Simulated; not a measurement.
# Al12In4, r2SCAN: a self-consistent calculation at fixed positions

Program: an electronic-structure code (development build), plane waves with its own PAW datasets. The cell is a known structure type with other elements put in, then strained and with its atoms displaced. It was generated, and needn't be a real material.

## Input

Lengths are in Å, energies in eV and positions fractional. Keys for the starting density, mixing and convergence are left out.

```yaml
crystal:
  lattice:
    - [-0.08557, 3.693735, 0.058912]
    - [8.951661, -2.042055, 0.005979]
    - [1.840588, -0.17562, -8.81405]
  atoms:
    - { symbol: Al, position: [0.960241, 0.983427, 0.843734] }
    - { symbol: Al, position: [0.856108, 0.752117, 0.638988] }
    - { symbol: Al, position: [0.526275, 0.996523, 0.111306] }
    - { symbol: Al, position: [0.739825, 0.497444, 0.954054] }
    - { symbol: In, position: [0.043062, 0.013741, 0.339697] }
    - { symbol: Al, position: [0.276964, 0.499733, 0.702247] }
    - { symbol: Al, position: [0.101291, 0.248213, 0.485575] }
    - { symbol: In, position: [0.383883, 0.742588, 0.888715] }
    - { symbol: Al, position: [0.251862, 0.502154, 0.187873] }
    - { symbol: Al, position: [0.638389, 0.252705, 0.746255] }
    - { symbol: Al, position: [0.488356, 0.010905, 0.607764] }
    - { symbol: In, position: [0.739794, 0.492033, 0.472068] }
    - { symbol: Al, position: [0.679387, 0.272977, 0.267403] }
    - { symbol: Al, position: [0.383665, 0.743545, 0.412178] }
    - { symbol: In, position: [0.115337, 0.270219, 0.009624] }
    - { symbol: Al, position: [0.84521, 0.743092, 0.131704] }
kpoints:
  mp_grid: { grid: [5, 2, 2], shift: [0.5, 0.5, 0.5] }
magnetization:
  spin_polarized: false
scf:
  occupations: { method: cold, width: 0.0391 }
  lower_state_search: "off"
hamiltonian:
  pseudopotentials: { kind: paw }
  xc: r2scan
basis:
  ecutwfc: 500
```

## Result

- Free energy: -28927.4476 eV per cell, -1807.9655 eV per atom (its zero depends on the PAW datasets)
- Energy extrapolated to zero smearing: -28927.4478 eV per cell
- Valence electrons: 88
- k-points at the start of the run: 10
- Spin: not polarised

Electrons near each atom are the smooth valence density's integral over a sphere (radii in Å: Al 1.40, In 1.40). The spheres may overlap, only waves up to 11 Å⁻¹ are summed, and the values aren't ionic charges.

| Atom | Electrons |
|---|---|
| Al 1 | 2.01 |
| Al 2 | 2.06 |
| Al 3 | 1.96 |
| Al 4 | 2.15 |
| In 5 | 11.63 |
| Al 6 | 2.09 |
| Al 7 | 2.16 |
| In 8 | 11.70 |
| Al 9 | 2.10 |
| Al 10 | 1.99 |
| Al 11 | 2.05 |
| In 12 | 11.66 |
| Al 13 | 2.18 |
| Al 14 | 1.98 |
| In 15 | 11.64 |
| Al 16 | 2.00 |

Long-wave Fourier components of the smooth valence density, as its integral over the cell times exp(-iG·r), in electrons:

| h k l | d, Å | Re | Im |
|---|---|---|---|
| 0 0 1 | 8.818 | 2.03 | -3.89 |
| 0 1 0 | 8.723 | -2.69 | -1.41 |
| 0 1 1 | 6.931 | -5.94 | -6.95 |
| 0 1 -1 | 5.662 | 9.95 | 5.61 |
| 0 0 2 | 4.409 | 14.4 | 17.2 |
| 0 2 0 | 4.362 | 0.19 | 1.23 |
| 0 1 2 | 4.295 | -21.4 | -1.83 |
| 0 2 1 | 4.262 | -27.0 | -11.1 |
| 0 1 -2 | 3.653 | -4.82 | -10.5 |
| 1 -1 0 | 3.638 | 7.43 | 4.06 |
| 0 2 -1 | 3.632 | -24.6 | 14.2 |
| 1 0 0 | 3.583 | 6.87 | -3.89 |
| 0 2 2 | 3.466 | -3.53 | 5.28 |
| 1 -1 -1 | 3.452 | 2.44 | 29.3 |

This state isn't known to be the ground state.
